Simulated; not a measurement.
# La2O2I2, PBE: a self-consistent calculation at fixed positions

Program: an electronic-structure code (development build), plane waves with its own PAW datasets. The cell is strained, with displaced atoms. It was generated, and needn't be a real material.

## Input

Lengths are in Å, energies in eV and positions fractional. Keys for the starting density, mixing and convergence are left out.

```yaml
crystal:
  lattice:
    - [4.018831, -0.021167, 0.074084]
    - [-0.021167, 4.039722, -0.053352]
    - [0.163148, -0.117494, 8.871128]
  atoms:
    - { symbol: La, position: [0.97212, 0.587095, 0.131851] }
    - { symbol: La, position: [0.493172, 0.012237, 0.864998] }
    - { symbol: O, position: [0.071372, 0.070073, 0.006263] }
    - { symbol: O, position: [0.479306, 0.532535, 0.996326] }
    - { symbol: I, position: [0.998262, 0.486158, 0.651631] }
    - { symbol: I, position: [0.487126, 0.922327, 0.341075] }
kpoints:
  mp_grid: { grid: [5, 5, 2], shift: [0.5, 0.0, 0.0] }
magnetization:
  spin_polarized: false
scf:
  occupations: { method: cold, width: 0.1302 }
  lower_state_search: "off"
hamiltonian:
  pseudopotentials: { kind: paw }
  xc: pbe
basis:
  ecutwfc: 420
```

## Result

- Free energy: -28671.0753 eV per cell, -4778.5125 eV per atom (its zero depends on the PAW datasets)
- Energy extrapolated to zero smearing: -28671.0753 eV per cell
- Valence electrons: 68
- k-points at the start of the run: 26
- Spin: not polarised

Electrons near each atom are the smooth valence density's integral over a sphere (radii in Å: La 1.40, O 0.95, I 1.40). The spheres may overlap, only waves up to 11 Å⁻¹ are summed, and the values aren't ionic charges.

| Atom | Electrons |
|---|---|
| La 1 | 8.40 |
| La 2 | 8.45 |
| O 3 | 5.78 |
| O 4 | 5.75 |
| I 5 | 15.17 |
| I 6 | 15.23 |

Long-wave Fourier components of the smooth valence density, as the integral over the cell of the density times exp(-iG·r), in electrons:

| h k l | d, Å | Re | Im |
|---|---|---|---|
| 0 0 1 | 8.864 | 6.67 | -0.37 |
| 0 0 2 | 4.432 | -0.40 | -0.66 |
| 0 1 0 | 4.038 | -0.97 | 6.34 |
| 1 0 0 | 4.017 | -0.55 | -3.02 |
| 0 1 -1 | 3.712 | -6.69 | 9.45 |
| 1 0 1 | 3.710 | -1.04 | 9.43 |
| 0 1 1 | 3.639 | 9.01 | -13.1 |
| 1 0 -1 | 3.609 | -0.79 | -13.2 |
| 1 0 2 | 3.032 | 2.23 | -30.0 |
| 0 1 -2 | 3.025 | 1.96 | -27.8 |
| 0 0 3 | 2.955 | 22.0 | 0.93 |
| 0 1 2 | 2.947 | -3.84 | 21.3 |
| 1 0 -2 | 2.924 | -0.94 | 24.3 |
| 1 -1 0 | 2.862 | -16.5 | 3.08 |

This state isn't known to be the ground state.
